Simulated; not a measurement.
# F6TiZn2Cs, PBE: a self-consistent calculation at fixed positions

Program: an electronic-structure code (development build), plane waves with its own PAW datasets. The cell is a known structure type with other elements put in, at an estimated volume. It was generated, and needn't be a real material.

## Input

Lengths are in Å, energies in eV and positions fractional. Keys for the starting density, mixing and convergence are left out.

```yaml
crystal:
  lattice:
    - [0.0, 4.1346735, 4.1346735]
    - [4.1346735, 0.0, 4.1346735]
    - [4.1346735, 4.1346735, 0.0]
  atoms:
    - { symbol: F, position: [0.7807, 0.2193, 0.2193] }
    - { symbol: F, position: [0.2193, 0.7807, 0.2193] }
    - { symbol: F, position: [0.2193, 0.7807, 0.7807] }
    - { symbol: F, position: [0.7807, 0.2193, 0.7807] }
    - { symbol: F, position: [0.2193, 0.2193, 0.7807] }
    - { symbol: F, position: [0.7807, 0.7807, 0.2193] }
    - { symbol: Ti, position: [0.0, 0.0, 0.0] }
    - { symbol: Zn, position: [0.25, 0.25, 0.25] }
    - { symbol: Zn, position: [0.75, 0.75, 0.75] }
    - { symbol: Cs, position: [0.5, 0.5, 0.5] }
kpoints:
  mp_grid: { grid: [4, 4, 4], shift: [0.0, 0.0, 0.0] }
magnetization:
  spin_polarized: false
scf:
  occupations: { method: fermi_dirac }
hamiltonian:
  pseudopotentials: { kind: paw }
  xc: pbe
basis:
  ecutwfc: 420
```

## Result

- Free energy: -19659.7544 eV per cell, -1965.9754 eV per atom (its zero depends on the PAW datasets)
- Energy extrapolated to zero smearing: -19659.6680 eV per cell
- Valence electrons: 87
- k-points at the start of the run: 8
- Spin: not polarised

Electrons near each atom are the smooth valence density's integral over a sphere (radii in Å: F 0.96, Ti 1.40, Zn 1.40, Cs 1.40). The spheres may overlap, only waves up to 11 Å⁻¹ are summed, and the values aren't ionic charges.

| Atom | Electrons |
|---|---|
| F 1 | 6.78 |
| F 2 | 6.78 |
| F 3 | 6.78 |
| F 4 | 6.78 |
| F 5 | 6.78 |
| F 6 | 6.78 |
| Ti 7 | 13.35 |
| Zn 8 | 10.75 |
| Zn 9 | 10.75 |
| Cs 10 | 7.08 |

Long-wave Fourier components of the smooth valence density, as its integral over the cell times exp(-iG·r), in electrons:

| h k l | d, Å | Re | Im |
|---|---|---|---|
| 0 0 1 | 4.774 | 10.9 | 0.00 |
| 0 1 0 | 4.774 | 10.9 | 0.00 |
| 1 0 0 | 4.774 | 10.9 | 0.00 |
| 1 1 1 | 4.774 | 10.9 | 0.00 |
| 0 1 1 | 4.135 | 7.66 | 0.00 |
| 1 0 1 | 4.135 | 7.66 | 0.00 |
| 1 1 0 | 4.135 | 7.66 | 0.00 |
| 1 2 1 | 2.924 | 17.3 | 0.00 |
| 2 1 1 | 2.924 | 17.3 | 0.00 |
| 0 1 -1 | 2.924 | 17.3 | 0.00 |
| 1 0 -1 | 2.924 | 17.3 | 0.00 |
| 1 1 2 | 2.924 | 17.3 | 0.00 |
| 1 -1 0 | 2.924 | 17.3 | 0.00 |
| 0 1 2 | 2.493 | 2.62 | 0.00 |

This state isn't known to be the ground state.
